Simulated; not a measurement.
# Te6W6Ag, PBE: a self-consistent calculation at fixed positions

Program: an electronic-structure code (development build), plane waves with its own PAW datasets. The cell is a known structure type with other elements put in, at an estimated volume. It was generated, and needn't be a real material.

## Input

Lengths are in Å, energies in eV and positions fractional. Keys for the starting density, mixing and convergence are left out.

```yaml
crystal:
  lattice:
    - [0.0, 4.598892, 0.0]
    - [8.751435, -2.299446, 0.0]
    - [4.404254, 0.0, -8.027889]
  atoms:
    - { symbol: Te, position: [0.88622, 0.77244, 0.64195] }
    - { symbol: Te, position: [0.11378, 0.22756, 0.35805] }
    - { symbol: W, position: [0.71559, 0.43118, 0.6898] }
    - { symbol: W, position: [0.28441, 0.56882, 0.3102] }
    - { symbol: Ag, position: [0.0, 0.0, 0.0] }
    - { symbol: W, position: [0.84841, 0.69682, 0.37681] }
    - { symbol: W, position: [0.15159, 0.30318, 0.62319] }
    - { symbol: Te, position: [0.81636, 0.63272, 0.09872] }
    - { symbol: Te, position: [0.18364, 0.36728, 0.90128] }
    - { symbol: Te, position: [0.53957, 0.07914, 0.74738] }
    - { symbol: Te, position: [0.46043, 0.92086, 0.25262] }
    - { symbol: W, position: [0.68426, 0.36852, 0.4315] }
    - { symbol: W, position: [0.31574, 0.63148, 0.5685] }
kpoints:
  mp_grid: { grid: [4, 3, 3], shift: [0.5, 0.5, 0.5] }
magnetization:
  spin_polarized: false
scf:
  occupations: { method: fermi_dirac }
  lower_state_search: "off"
hamiltonian:
  pseudopotentials: { kind: paw }
  xc: pbe
basis:
  ecutwfc: 420
```

## Result

- Free energy: -111779.4746 eV per cell, -8598.4211 eV per atom (its zero depends on the PAW datasets)
- Energy extrapolated to zero smearing: -111779.4241 eV per cell
- Valence electrons: 199
- k-points at the start of the run: 18
- Spin: not polarised

Electrons near each atom are the smooth valence density's integral over a sphere (radii in Å: Te 1.40, W 1.40, Ag 1.40). The spheres may overlap, only waves up to 11 Å⁻¹ are summed, and the values aren't ionic charges.

| Atom | Electrons |
|---|---|
| Te 1 | 14.22 |
| Te 2 | 14.22 |
| W 3 | 12.67 |
| W 4 | 12.67 |
| Ag 5 | 17.98 |
| W 6 | 12.69 |
| W 7 | 12.69 |
| Te 8 | 14.21 |
| Te 9 | 14.21 |
| Te 10 | 14.22 |
| Te 11 | 14.22 |
| W 12 | 12.69 |
| W 13 | 12.69 |

Long-wave Fourier components of the smooth valence density, as its integral over the cell times exp(-iG·r), in electrons:

| h k l | d, Å | Re | Im |
|---|---|---|---|
| 0 0 1 | 8.028 | -27.8 | 0.00 |
| 0 1 1 | 7.696 | 51.2 | 0.00 |
| 0 1 0 | 7.673 | -20.3 | 0.00 |
| 0 1 2 | 4.573 | 18.8 | 0.00 |
| 0 1 -1 | 4.559 | 5.74 | 0.00 |
| 1 0 0 | 4.405 | 19.4 | 0.00 |
| 1 -1 0 | 4.405 | 19.4 | 0.00 |
| 0 2 1 | 4.376 | 22.0 | 0.00 |
| 1 0 1 | 4.109 | 8.18 | 0.00 |
| 1 -1 -1 | 4.109 | 8.18 | 0.00 |
| 0 0 2 | 4.014 | -6.18 | 0.00 |
| 0 2 2 | 3.848 | -12.0 | 0.00 |
| 0 2 0 | 3.836 | -0.59 | 0.00 |
| 1 0 -1 | 3.655 | 16.1 | 0.00 |

This state isn't known to be the ground state.
